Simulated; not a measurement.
# AuSr, PBE: a self-consistent calculation at fixed positions

Program: an electronic-structure code (development build), plane waves with its own PAW datasets. The system is an isolated atom, molecule or cluster in a periodic box.

## Input

Lengths are in Å, energies in eV and positions fractional. Keys for the starting density, mixing and convergence are left out.

```yaml
crystal:
  lattice:
    - [10.770072, 0.0, 0.0]
    - [0.0, 10.057378, 0.0]
    - [0.0, 0.0, 13.053591]
  atoms:
    - { symbol: Au, position: [0.393799, 0.29686, 0.195071] }
    - { symbol: Sr, position: [0.579989, 0.396268, 0.499585] }
kpoints:
  mp_grid: { grid: [1, 1, 1], shift: [0.0, 0.0, 0.0] }
magnetization:
  spin_polarized: false
scf:
  occupations: { method: fermi_dirac }
  lower_state_search: "off"
hamiltonian:
  pseudopotentials: { kind: paw }
  xc: pbe
basis:
  ecutwfc: 420
```

## Result

- Free energy: -16689.8930 eV per cell, -8344.9465 eV per atom (its zero depends on the PAW datasets)
- Energy extrapolated to zero smearing: -16689.8200 eV per cell
- Valence electrons: 29
- k-points at the start of the run: 1
- Spin: not polarised

Electrons near each atom are the smooth valence density's integral over a sphere (radii in Å: Au 1.40, Sr 1.40). The spheres may overlap, only waves up to 11 Å⁻¹ are summed, and the values aren't ionic charges.

| Atom | Electrons |
|---|---|
| Au 1 | 17.63 |
| Sr 2 | 7.84 |

Long-wave Fourier components of the smooth valence density, as its integral over the cell times exp(-iG·r), in electrons:

| h k l | d, Å | Re | Im |
|---|---|---|---|
| 0 0 1 | 13.054 | -2.68 | -17.8 |
| 1 0 0 | 10.770 | -22.3 | -7.24 |
| 0 1 0 | 10.057 | -12.3 | -22.9 |
| 1 0 1 | 8.307 | -7.97 | 5.60 |
| 1 0 -1 | 8.307 | 13.1 | -21.1 |
| 0 1 1 | 7.967 | -11.3 | 4.16 |
| 0 1 -1 | 7.967 | 21.0 | -5.66 |
| 1 1 0 | 7.351 | 1.59 | 17.7 |
| 1 -1 0 | 7.351 | 17.7 | -17.5 |
| 0 0 2 | 6.527 | -5.60 | -10.9 |
| 1 1 1 | 6.405 | 5.39 | 10.1 |
| 1 1 -1 | 6.405 | -24.8 | -1.61 |
| 1 -1 1 | 6.405 | -7.66 | -9.50 |
| 1 -1 -1 | 6.405 | 10.9 | 17.0 |

This state isn't known to be the ground state.
